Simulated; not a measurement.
# Ni4C4O12, PBE +U: a self-consistent calculation at fixed positions

Program: an electronic-structure code (development build), plane waves with its own PAW datasets. The cell matches entry 9007712 of the Crystallography Open Database, at 0.966 times its volume per atom.

## Input

Lengths are in Å, energies in eV and positions fractional. Keys for the starting density, mixing and convergence are left out.

```yaml
crystal:
  lattice:
    - [4.55892636, 2.6320912, 9.71092736]
    - [-2.27946318, 1.3160456, 4.85546368]
    - [0.0, -2.63210108, 4.85546368]
  atoms:
    - { symbol: Ni, position: [0.0, 0.0, 0.0], spin: 2.0 }
    - { symbol: Ni, position: [0.5, 0.0, 0.0], spin: 2.0 }
    - { symbol: Ni, position: [0.25, 0.5, 0.5], spin: -2.0 }
    - { symbol: Ni, position: [0.75, 0.5, 0.5], spin: -2.0 }
    - { symbol: C, position: [0.125, 0.25, 0.25], spin: 0.0 }
    - { symbol: C, position: [0.625, 0.25, 0.25], spin: 0.0 }
    - { symbol: C, position: [0.375, 0.75, 0.75], spin: 0.0 }
    - { symbol: C, position: [0.875, 0.75, 0.75], spin: 0.0 }
    - { symbol: O, position: [0.48505, 0.25, 0.5299], spin: 0.0 }
    - { symbol: O, position: [0.98505, 0.25, 0.5299], spin: 0.0 }
    - { symbol: O, position: [0.26495, 0.9701, 0.25], spin: 0.0 }
    - { symbol: O, position: [0.76495, 0.9701, 0.25], spin: 0.0 }
    - { symbol: O, position: [0.125, 0.5299, 0.9701], spin: 0.0 }
    - { symbol: O, position: [0.625, 0.5299, 0.9701], spin: 0.0 }
    - { symbol: O, position: [0.01495, 0.75, 0.4701], spin: 0.0 }
    - { symbol: O, position: [0.51495, 0.75, 0.4701], spin: 0.0 }
    - { symbol: O, position: [0.23505, 0.0299, 0.75], spin: 0.0 }
    - { symbol: O, position: [0.73505, 0.0299, 0.75], spin: 0.0 }
    - { symbol: O, position: [0.375, 0.4701, 0.0299], spin: 0.0 }
    - { symbol: O, position: [0.875, 0.4701, 0.0299], spin: 0.0 }
kpoints:
  mp_grid: { grid: [3, 5, 5], shift: [0.0, 0.5, 0.5] }
magnetization:
  spin_polarized: true
scf:
  occupations: { method: fermi_dirac, width: 0.0567 }
hamiltonian:
  pseudopotentials: { kind: paw }
  xc: pbe
  hubbard:
    projectors: all-electron-ortho-atomic
    sites:
      - { species: Ni, l: d, u_eff: 4.44 }
      - { species: O, l: p, u_eff: 1.17 }
basis:
  ecutwfc: 420
```

## Result

- Free energy: -31155.1481 eV per cell, -1557.7574 eV per atom (its zero depends on the PAW datasets)
- Energy extrapolated to zero smearing: -31155.1481 eV per cell
- Valence electrons: 160
- k-points at the start of the run: 38
- Spin: collinear
- Total spin moment of the cell: about 0.0 μB

Electrons near each atom are the smooth valence density's integral over a sphere (radii in Å: Ni 1.38, C 1.06, O 0.95). The spheres may overlap, only waves up to 11 Å⁻¹ are summed, and the values aren't ionic charges. The spin moments are the program's own, from other spheres that don't overlap.

| Atom | Electrons | Spin moment, μB |
|---|---|---|
| Ni 1 | 17.58 | 1.70 |
| Ni 2 | 17.58 | 1.70 |
| Ni 3 | 17.58 | -1.70 |
| Ni 4 | 17.58 | -1.70 |
| C 5 | 6.07 | 0.00 |
| C 6 | 6.07 | 0.00 |
| C 7 | 6.07 | 0.00 |
| C 8 | 6.07 | 0.00 |
| O 9 | 6.04 | 0.00 |
| O 10 | 6.04 | 0.00 |
| O 11 | 6.04 | 0.00 |
| O 12 | 6.04 | 0.00 |
| O 13 | 6.04 | 0.00 |
| O 14 | 6.04 | 0.00 |
| O 15 | 6.04 | 0.00 |
| O 16 | 6.04 | 0.00 |
| O 17 | 6.04 | 0.00 |
| O 18 | 6.04 | 0.00 |
| O 19 | 6.04 | 0.00 |
| O 20 | 6.04 | 0.00 |

Long-wave Fourier components of the smooth valence density, as its integral over the cell times exp(-iG·r), in electrons:

| h k l | d, Å | Re | Im |
|---|---|---|---|
| 2 0 1 | 3.471 | 35.8 | 0.00 |
| 0 1 1 | 3.471 | 35.8 | 0.00 |
| 2 1 0 | 3.471 | 35.8 | 0.00 |
| 2 1 2 | 2.677 | 67.9 | 0.00 |
| 4 1 1 | 2.677 | 67.9 | 0.00 |
| 2 2 1 | 2.677 | 67.9 | 0.00 |
| 4 2 2 | 2.428 | -3.82 | 0.00 |
| 0 1 -1 | 2.280 | 32.9 | 0.00 |
| 2 0 -1 | 2.280 | 32.9 | 0.00 |
| 2 -1 0 | 2.280 | 32.9 | 0.00 |
| 2 0 2 | 2.063 | 29.6 | 0.00 |
| 0 1 2 | 2.063 | -29.6 | 0.00 |
| 4 0 1 | 2.063 | -29.6 | 0.00 |
| 0 2 1 | 2.063 | 29.6 | 0.00 |

This state isn't known to be the ground state.
